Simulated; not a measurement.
# Se6CoSn, LDA with spin-orbit coupling: a self-consistent calculation at fixed positions

Program: an electronic-structure code (development build), plane waves with its own PAW datasets. The cell is a known structure type with other elements put in, then strained and with its atoms displaced. It was generated, and needn't be a real material.

## Input

Lengths are in Å, energies in eV and positions fractional. Keys for the starting density, mixing and convergence are left out.

```yaml
crystal:
  lattice:
    - [6.28595, 0.015622, 0.079682]
    - [-3.129445, 5.586836, -0.15262]
    - [0.061997, -3.845825, 5.725089]
  atoms:
    - { symbol: Se, position: [0.436828, 0.251368, 0.246168] }
    - { symbol: Se, position: [0.995398, 0.439904, 0.262805] }
    - { symbol: Se, position: [0.844381, 0.878695, 0.262127] }
    - { symbol: Se, position: [0.57113, 0.756801, 0.755117] }
    - { symbol: Se, position: [0.943765, 0.547774, 0.770168] }
    - { symbol: Se, position: [0.186844, 0.190204, 0.764683] }
    - { symbol: Co, position: [0.506952, 0.029258, 0.524112], spin: 3, spin_axis: [0.00899, -0.5576, 0.83006] }
    - { symbol: Sn, position: [0.997929, 0.009622, 0.018112] }
kpoints:
  mp_grid: { grid: [4, 4, 3], shift: [0.5, 0.5, 0.0] }
magnetization:
  noncollinear: true
  spin_orbit: true
scf:
  occupations: { method: fermi_dirac }
hamiltonian:
  pseudopotentials: { kind: paw_fr }
  xc: lda
basis:
  ecutwfc: 420
```

## Result

- Free energy: -43238.1935 eV per cell, -5404.7742 eV per atom (its zero depends on the PAW datasets)
- Energy extrapolated to zero smearing: -43238.0145 eV per cell
- Valence electrons: 127
- k-points at the start of the run: 48
- Spin: spinor wavefunctions
- Total spin moment of the cell: about (-1.1, -1.4, 0.0) μB

Electrons near each atom are the smooth valence density's integral over a sphere (radii in Å: Se 1.40, Co 1.39, Sn 1.40). The spheres may overlap, only waves up to 11 Å⁻¹ are summed, and the values aren't ionic charges. The spin moments are the program's own, under a smooth weight round each atom that overlaps its neighbours', so an atom can show some of a neighbour's spin and they needn't add up to the total.

| Atom | Electrons | Spin moment (x, y, z), μB |
|---|---|---|
| Se 1 | 14.81 | 0.01, 0.01, 0.00 |
| Se 2 | 14.85 | 0.03, 0.04, 0.00 |
| Se 3 | 14.99 | 0.02, 0.04, 0.00 |
| Se 4 | 14.79 | 0.01, 0.02, 0.00 |
| Se 5 | 14.92 | 0.00, 0.01, 0.00 |
| Se 6 | 14.75 | 0.02, 0.02, 0.00 |
| Co 7 | 15.81 | -1.16, -1.56, 0.02 |
| Sn 8 | 13.02 | 0.00, 0.00, 0.00 |

Long-wave Fourier components of the smooth valence density, as its integral over the cell times exp(-iG·r), in electrons:

| h k l | d, Å | Re | Im |
|---|---|---|---|
| 0 0 1 | 5.645 | -1.94 | 0.91 |
| 0 1 -1 | 5.375 | 9.79 | 4.76 |
| 1 0 0 | 5.227 | 10.8 | 5.33 |
| 1 -1 0 | 5.138 | 10.4 | -1.71 |
| 1 -1 1 | 4.682 | 16.3 | 0.17 |
| 1 0 -1 | 4.603 | 16.7 | 4.48 |
| 0 1 0 | 4.581 | 14.9 | -7.48 |
| 0 1 -2 | 3.443 | 31.3 | 9.19 |
| 1 0 1 | 3.357 | 28.5 | -7.16 |
| 1 -1 -1 | 3.281 | 29.2 | 2.23 |
| 1 1 -1 | 3.214 | -15.5 | 6.25 |
| 1 -2 1 | 3.198 | -2.85 | -1.81 |
| 2 -1 0 | 3.142 | -3.20 | -3.34 |
| 1 -1 2 | 2.935 | -15.9 | 0.88 |

This state isn't known to be the ground state.
